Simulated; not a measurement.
# SrC3H9, r2SCAN: a self-consistent calculation at fixed positions

Program: an electronic-structure code (development build), plane waves with its own PAW datasets. The system is an isolated atom, molecule or cluster in a periodic box.

## Input

Lengths are in Å, energies in eV and positions fractional. Keys for the starting density, mixing and convergence are left out.

```yaml
crystal:
  lattice:
    - [16.321168, 0.0, 0.0]
    - [0.0, 17.422277, 0.0]
    - [0.0, 0.0, 15.382285]
  atoms:
    - { symbol: Sr, position: [0.512344487, 0.480922477, 0.418785175] }
    - { symbol: C, position: [0.386267563, 0.384532873, 0.429617075] }
    - { symbol: H, position: [0.345722674, 0.39343047, 0.491623838] }
    - { symbol: H, position: [0.346272943, 0.38934225, 0.366824428] }
    - { symbol: H, position: [0.407022314, 0.32387258, 0.431929072] }
    - { symbol: C, position: [0.599226341, 0.4642399, 0.582355251] }
    - { symbol: H, position: [0.562905087, 0.469856952, 0.633175572] }
    - { symbol: H, position: [0.62566183, 0.407289206, 0.576415245] }
    - { symbol: H, position: [0.654277326, 0.503151507, 0.573280544] }
    - { symbol: C, position: [0.443203804, 0.632571364, 0.426635605] }
    - { symbol: H, position: [0.403311183, 0.633682641, 0.492031961] }
    - { symbol: H, position: [0.488699541, 0.67612742, 0.429900532] }
    - { symbol: H, position: [0.403979194, 0.641377632, 0.374192401] }
kpoints:
  mp_grid: { grid: [1, 1, 1], shift: [0.0, 0.0, 0.0] }
magnetization:
  spin_polarized: false
scf:
  occupations: { method: fermi_dirac, width: 0.028 }
  lower_state_search: "off"
hamiltonian:
  pseudopotentials: { kind: paw }
  xc: r2scan
total_charge: 1
basis:
  ecutwfc: 500
```

## Result

- Free energy: -4445.3941 eV per cell, -341.9534 eV per atom (its zero depends on the PAW datasets)
- Energy extrapolated to zero smearing: -4445.3555 eV per cell
- Valence electrons: 30
- k-points at the start of the run: 1
- Spin: not polarised

Electrons near each atom are the smooth valence density's integral over a sphere (radii in Å: Sr 1.40, C 1.06, H 0.66). The spheres may overlap, only waves up to 11 Å⁻¹ are summed, and the values aren't ionic charges.

| Atom | Electrons |
|---|---|
| Sr 1 | 7.92 |
| C 2 | 4.11 |
| H 3 | 0.77 |
| H 4 | 0.77 |
| H 5 | 0.84 |
| C 6 | 4.31 |
| H 7 | 1.00 |
| H 8 | 0.87 |
| H 9 | 0.81 |
| C 10 | 4.22 |
| H 11 | 0.74 |
| H 12 | 0.90 |
| H 13 | 0.93 |

Long-wave Fourier components of the smooth valence density, as its integral over the cell times exp(-iG·r), in electrons:

| h k l | d, Å | Re | Im |
|---|---|---|---|
| 0 1 0 | 17.422 | -24.7 | -2.09 |
| 1 0 0 | 16.321 | -25.4 | -2.52 |
| 0 0 1 | 15.382 | -25.7 | -6.49 |
| 1 1 0 | 11.911 | 20.7 | 1.40 |
| 1 -1 0 | 11.911 | 21.3 | -0.34 |
| 0 1 1 | 11.531 | 21.7 | 6.38 |
| 0 1 -1 | 11.531 | 20.6 | -2.84 |
| 1 0 1 | 11.194 | 17.0 | 8.29 |
| 1 0 -1 | 11.194 | 26.5 | -3.77 |
| 1 1 1 | 9.418 | -14.7 | -4.75 |
| 1 1 -1 | 9.418 | -20.6 | 2.24 |
| 1 -1 1 | 9.418 | -13.7 | -5.20 |
| 1 -1 -1 | 9.418 | -22.7 | 5.59 |
| 0 2 0 | 8.711 | 12.8 | 4.73 |

This state isn't known to be the ground state.
